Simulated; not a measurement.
# Pb2Ca6As4, PBE: a self-consistent calculation at fixed positions

Program: an electronic-structure code (development build), plane waves with its own PAW datasets. The cell is a known structure type with other elements put in, at an estimated volume. It was generated, and needn't be a real material.

## Input

Lengths are in Å, energies in eV and positions fractional. Keys for the starting density, mixing and convergence are left out.

```yaml
crystal:
  lattice:
    - [4.852349, 6.227643, 0.0]
    - [4.852349, -6.227643, 0.0]
    - [0.0, 0.0, -5.706519]
  atoms:
    - { symbol: Pb, position: [0.69275, 0.30725, 0.75] }
    - { symbol: Pb, position: [0.30725, 0.69275, 0.25] }
    - { symbol: Ca, position: [0.1099, 0.8901, 0.75] }
    - { symbol: Ca, position: [0.8901, 0.1099, 0.25] }
    - { symbol: Ca, position: [0.591, 0.8142, 0.75] }
    - { symbol: Ca, position: [0.409, 0.1858, 0.25] }
    - { symbol: Ca, position: [0.8142, 0.591, 0.25] }
    - { symbol: Ca, position: [0.1858, 0.409, 0.75] }
    - { symbol: As, position: [0.149, 0.149, 0.0] }
    - { symbol: As, position: [0.851, 0.851, 0.5] }
    - { symbol: As, position: [0.851, 0.851, 0.0] }
    - { symbol: As, position: [0.149, 0.149, 0.5] }
kpoints:
  mp_grid: { grid: [3, 3, 3], shift: [0.0, 0.0, 0.5] }
magnetization:
  spin_polarized: false
scf:
  occupations: { method: gaussian, width: 0.0196 }
  lower_state_search: "off"
hamiltonian:
  pseudopotentials: { kind: paw }
  xc: pbe
basis:
  ecutwfc: 420
```

## Result

- Free energy: -54135.3145 eV per cell, -4511.2762 eV per atom (its zero depends on the PAW datasets)
- Energy extrapolated to zero smearing: -54135.3112 eV per cell
- Valence electrons: 148
- k-points at the start of the run: 8
- Spin: not polarised

Electrons near each atom are the smooth valence density's integral over a sphere (radii in Å: Pb 1.40, Ca 1.40, As 1.40). The spheres may overlap, only waves up to 11 Å⁻¹ are summed, and the values aren't ionic charges.

| Atom | Electrons |
|---|---|
| Pb 1 | 11.96 |
| Pb 2 | 11.96 |
| Ca 3 | 9.07 |
| Ca 4 | 9.07 |
| Ca 5 | 8.69 |
| Ca 6 | 8.69 |
| Ca 7 | 8.69 |
| Ca 8 | 8.69 |
| As 9 | 14.46 |
| As 10 | 14.46 |
| As 11 | 14.46 |
| As 12 | 14.46 |

Long-wave Fourier components of the smooth valence density, as its integral over the cell times exp(-iG·r), in electrons:

| h k l | d, Å | Re | Im |
|---|---|---|---|
| 0 1 0 | 7.655 | 30.2 | 0.00 |
| 1 0 0 | 7.655 | 30.2 | 0.00 |
| 1 -1 0 | 6.228 | 45.3 | 0.00 |
| 1 1 0 | 4.852 | -3.56 | 0.00 |
| 0 1 1 | 4.575 | 4.48 | 0.00 |
| 0 1 -1 | 4.575 | -4.48 | 0.00 |
| 1 0 1 | 4.575 | -4.48 | 0.00 |
| 1 0 -1 | 4.575 | 4.48 | 0.00 |
| 1 -1 1 | 4.207 | -0.76 | 0.00 |
| 1 -1 -1 | 4.207 | 0.76 | 0.00 |
| 0 2 0 | 3.828 | -29.2 | 0.00 |
| 2 0 0 | 3.828 | -29.2 | 0.00 |
| 1 -2 0 | 3.817 | 41.4 | 0.00 |
| 2 -1 0 | 3.817 | 41.4 | 0.00 |

This state isn't known to be the ground state.
